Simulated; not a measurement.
# Ni4Si4Tm2, r2SCAN +U: a self-consistent calculation at fixed positions

Program: an electronic-structure code (development build), plane waves with its own PAW datasets. The cell is a slab in vacuum. It was generated, and needn't be a real material.

## Input

Lengths are in Å, energies in eV and positions fractional. Keys for the starting density, mixing and convergence are left out.

```yaml
crystal:
  lattice:
    - [3.732568, 0.0, 0.0]
    - [1.969929, 5.02568, 0.0]
    - [0.0, 0.0, 22.9289496]
  atoms:
    - { symbol: Ni, position: [0.327586, 0.422255, 0.40881872] }
    - { symbol: Ni, position: [0.443672, 0.109938, 0.56144912] }
    - { symbol: Ni, position: [0.821839, 0.289579, 0.48682591] }
    - { symbol: Ni, position: [0.925842, 0.072404, 0.6292896] }
    - { symbol: Si, position: [0.442515, 0.086119, 0.46293685] }
    - { symbol: Si, position: [0.619495, 0.813203, 0.62137997] }
    - { symbol: Si, position: [0.632362, 0.646414, 0.41847947] }
    - { symbol: Si, position: [0.817908, 0.38863, 0.58162977] }
    - { symbol: Tm, position: [0.990291, 0.006494, 0.3707104] }
    - { symbol: Tm, position: [0.179207, 0.720456, 0.52989192] }
kpoints:
  mp_grid: { grid: [5, 4, 1], shift: [0.5, 0.5, 0.0] }
magnetization:
  spin_polarized: false
scf:
  occupations: { method: fermi_dirac }
hamiltonian:
  pseudopotentials: { kind: paw }
  xc: r2scan
  hubbard:
    projectors: all-electron-ortho-atomic
    sites:
      - { species: Ni, l: d, u_eff: 5.38 }
      - { species: Tm, l: f, u_eff: 6.82 }
efield:
  axis: 3
  dipole_correction: true
  amplitude: 0.14
basis:
  ecutwfc: 500
```

## Result

- Free energy: -51768.6929 eV per cell, -5176.8693 eV per atom (its zero depends on the PAW datasets)
- Energy extrapolated to zero smearing: -51768.5341 eV per cell
- Valence electrons: 134
- k-points at the start of the run: 10
- Spin: not polarised

Electrons near each atom are the smooth valence density's integral over a sphere (radii in Å: Ni 1.38, Si 1.40, Tm 1.40). The spheres may overlap, only waves up to 11 Å⁻¹ are summed, and the values aren't ionic charges.

| Atom | Electrons |
|---|---|
| Ni 1 | 18.40 |
| Ni 2 | 18.51 |
| Ni 3 | 18.41 |
| Ni 4 | 18.26 |
| Si 5 | 4.15 |
| Si 6 | 3.97 |
| Si 7 | 4.01 |
| Si 8 | 4.27 |
| Tm 9 | 20.90 |
| Tm 10 | 20.95 |

Eigenvalues of the Hubbard occupation matrices (for one spin):

- Ni 1 3d: 0.87 0.90 0.91 0.93 0.94
- Ni 2 3d: 0.87 0.89 0.90 0.92 0.94
- Ni 3 3d: 0.89 0.89 0.91 0.91 0.92
- Ni 4 3d: 0.86 0.90 0.92 0.94 0.95
- Tm 9 4f: 0.24 1.00 1.00 1.00 1.00 1.00 1.00
- Tm 10 4f: 0.13 1.00 1.00 1.00 1.00 1.00 1.00

Long-wave Fourier components of the smooth valence density, as the integral over the cell of the density times exp(-iG·r), in electrons:

| h k l | d, Å | Re | Im |
|---|---|---|---|
| 0 0 1 | 22.929 | -113 | -1.92 |
| 0 0 2 | 11.464 | 63.2 | 1.15 |
| 0 0 3 | 7.643 | -10.3 | 3.41 |
| 0 0 4 | 5.732 | -20.5 | -10.8 |
| 0 1 0 | 5.026 | 24.1 | -20.9 |
| 0 1 1 | 4.909 | -15.7 | 26.1 |
| 0 1 -1 | 4.909 | -14.5 | 8.75 |
| 0 1 2 | 4.603 | -2.80 | -24.4 |
| 0 1 -2 | 4.603 | -8.20 | 7.22 |
| 0 0 5 | 4.586 | 21.4 | 18.4 |
| 0 1 3 | 4.199 | 16.7 | 18.4 |
| 0 1 -3 | 4.199 | 30.0 | -21.3 |
| 0 0 6 | 3.821 | -2.40 | -23.5 |
| 0 1 4 | 3.779 | -14.9 | -11.3 |

This state isn't known to be the ground state. Spin polarisation was switched off, and a magnetic state may lie much lower.
